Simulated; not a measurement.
# BaMoP2O8, PBEsol: a self-consistent calculation at fixed positions

Program: an electronic-structure code (development build), plane waves with its own PAW datasets. The cell is strained, with displaced atoms. It was generated, and needn't be a real material.

## Input

Lengths are in Å, energies in eV and positions fractional. Keys for the starting density, mixing and convergence are left out.

```yaml
crystal:
  lattice:
    - [4.101729, 2.628875, 0.001922]
    - [4.136163, -2.682467, 0.024575]
    - [0.628037, 0.029195, -7.946085]
  atoms:
    - { symbol: Ba, position: [0.027567, 0.981521, 0.005125] }
    - { symbol: Mo, position: [0.995632, 0.985213, 0.508586] }
    - { symbol: P, position: [0.625556, 0.635167, 0.712211] }
    - { symbol: P, position: [0.37772, 0.365189, 0.283093] }
    - { symbol: O, position: [0.281288, 0.776274, 0.687928] }
    - { symbol: O, position: [0.233731, 0.720955, 0.313394] }
    - { symbol: O, position: [0.707111, 0.231051, 0.309655] }
    - { symbol: O, position: [0.757418, 0.283876, 0.689343] }
    - { symbol: O, position: [0.772441, 0.775343, 0.558523] }
    - { symbol: O, position: [0.212285, 0.247296, 0.431127] }
    - { symbol: O, position: [0.689516, 0.676316, 0.896236] }
    - { symbol: O, position: [0.329392, 0.299603, 0.118172] }
kpoints:
  mp_grid: { grid: [4, 4, 3], shift: [0.0, 0.0, 0.5] }
magnetization:
  spin_polarized: false
scf:
  occupations: { method: gaussian, width: 0.0154 }
  lower_state_search: "off"
hamiltonian:
  pseudopotentials: { kind: paw }
  xc: pbesol
basis:
  ecutwfc: 420
```

## Result

- Free energy: -16734.0346 eV per cell, -1394.5029 eV per atom (its zero depends on the PAW datasets)
- Energy extrapolated to zero smearing: -16734.0333 eV per cell
- Valence electrons: 82
- k-points at the start of the run: 26
- Spin: not polarised

Electrons near each atom are the smooth valence density's integral over a sphere (radii in Å: Ba 1.40, Mo 1.40, P 1.39, O 0.95). The spheres may overlap, only waves up to 11 Å⁻¹ are summed, and the values aren't ionic charges.

| Atom | Electrons |
|---|---|
| Ba 1 | 7.30 |
| Mo 2 | 13.27 |
| P 3 | 8.83 |
| P 4 | 10.00 |
| O 5 | 5.91 |
| O 6 | 5.83 |
| O 7 | 5.95 |
| O 8 | 5.84 |
| O 9 | 5.90 |
| O 10 | 5.84 |
| O 11 | 5.79 |
| O 12 | 5.97 |

Long-wave Fourier components of the smooth valence density, as its integral over the cell times exp(-iG·r), in electrons:

| h k l | d, Å | Re | Im |
|---|---|---|---|
| 0 0 1 | 7.948 | -16.6 | -0.45 |
| 0 1 0 | 4.488 | 8.52 | 1.12 |
| 1 0 0 | 4.432 | 7.61 | -0.44 |
| 1 1 0 | 4.107 | 17.3 | 1.27 |
| 0 0 2 | 3.974 | 4.31 | -1.07 |
| 0 1 1 | 3.966 | -21.0 | -0.09 |
| 1 0 1 | 3.952 | -21.6 | 0.04 |
| 0 1 -1 | 3.852 | 6.37 | -0.80 |
| 1 0 -1 | 3.795 | 5.01 | -1.43 |
| 1 1 1 | 3.767 | 6.23 | -0.92 |
| 1 1 -1 | 3.541 | -20.9 | -2.85 |
| 1 0 2 | 3.032 | 13.8 | 0.55 |
| 0 1 2 | 3.027 | 12.2 | 0.35 |
| 1 1 2 | 2.970 | -5.08 | -1.11 |

This state isn't known to be the ground state.
